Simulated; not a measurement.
# Pb2Ti2O6, r2SCAN: a self-consistent calculation at fixed positions

Program: an electronic-structure code (development build), plane waves with its own PAW datasets. The cell is a slab in vacuum. It was generated, and needn't be a real material.

## Input

Lengths are in Å, energies in eV and positions fractional. Keys for the starting density, mixing and convergence are left out.

```yaml
crystal:
  lattice:
    - [4.145184, 0.0, 0.0]
    - [-0.119508, -3.901966, 0.0]
    - [0.0, 0.0, 23.08496721]
  atoms:
    - { symbol: Pb, position: [0.948158, 0.029109, 0.36933192] }
    - { symbol: Pb, position: [0.995191, 0.032218, 0.53980719] }
    - { symbol: Ti, position: [0.531571, 0.502302, 0.44960859] }
    - { symbol: Ti, position: [0.530734, 0.544879, 0.63179502] }
    - { symbol: O, position: [0.115299, 0.556547, 0.45228802] }
    - { symbol: O, position: [0.097159, 0.561265, 0.62064364] }
    - { symbol: O, position: [0.589356, 0.01956, 0.46062427] }
    - { symbol: O, position: [0.581723, 0.058891, 0.61884334] }
    - { symbol: O, position: [0.637106, 0.493638, 0.36820499] }
    - { symbol: O, position: [0.564486, 0.548138, 0.53589904] }
kpoints:
  mp_grid: { grid: [4, 5, 1], shift: [0.5, 0.5, 0.0] }
magnetization:
  spin_polarized: false
scf:
  occupations: { method: fermi_dirac }
  lower_state_search: "off"
hamiltonian:
  pseudopotentials: { kind: paw }
  xc: r2scan
efield:
  axis: 3
  dipole_correction: true
basis:
  ecutwfc: 500
```

## Result

- Free energy: -32267.9742 eV per cell, -3226.7974 eV per atom (its zero depends on the PAW datasets)
- Energy extrapolated to zero smearing: -32267.9740 eV per cell
- Valence electrons: 88
- k-points at the start of the run: 10
- Spin: not polarised

Electrons near each atom are the smooth valence density's integral over a sphere (radii in Å: Pb 1.40, Ti 1.40, O 0.95). The spheres may overlap, only waves up to 11 Å⁻¹ are summed, and the values aren't ionic charges.

| Atom | Electrons |
|---|---|
| Pb 1 | 11.84 |
| Pb 2 | 11.78 |
| Ti 3 | 12.12 |
| Ti 4 | 11.30 |
| O 5 | 5.73 |
| O 6 | 5.65 |
| O 7 | 5.73 |
| O 8 | 5.68 |
| O 9 | 5.68 |
| O 10 | 5.64 |

Long-wave Fourier components of the smooth valence density, as its integral over the cell times exp(-iG·r), in electrons:

| h k l | d, Å | Re | Im |
|---|---|---|---|
| 0 0 1 | 23.085 | -72.2 | 0.21 |
| 0 0 2 | 11.543 | 34.8 | -0.14 |
| 0 0 3 | 7.695 | 2.36 | -0.79 |
| 0 0 4 | 5.771 | -20.2 | 3.05 |
| 0 0 5 | 4.617 | 15.1 | -6.09 |
| 1 0 0 | 4.143 | -7.35 | 11.5 |
| 1 0 1 | 4.078 | 10.2 | -15.2 |
| 1 0 -1 | 4.078 | 2.24 | -2.27 |
| 0 1 0 | 3.902 | -8.09 | 1.41 |
| 1 0 2 | 3.900 | -8.41 | 8.99 |
| 1 0 -2 | 3.900 | 1.69 | -4.28 |
| 0 0 6 | 3.848 | 1.82 | 8.20 |
| 0 1 1 | 3.847 | 3.85 | -5.80 |
| 0 1 -1 | 3.847 | 8.95 | 3.40 |

This state isn't known to be the ground state.
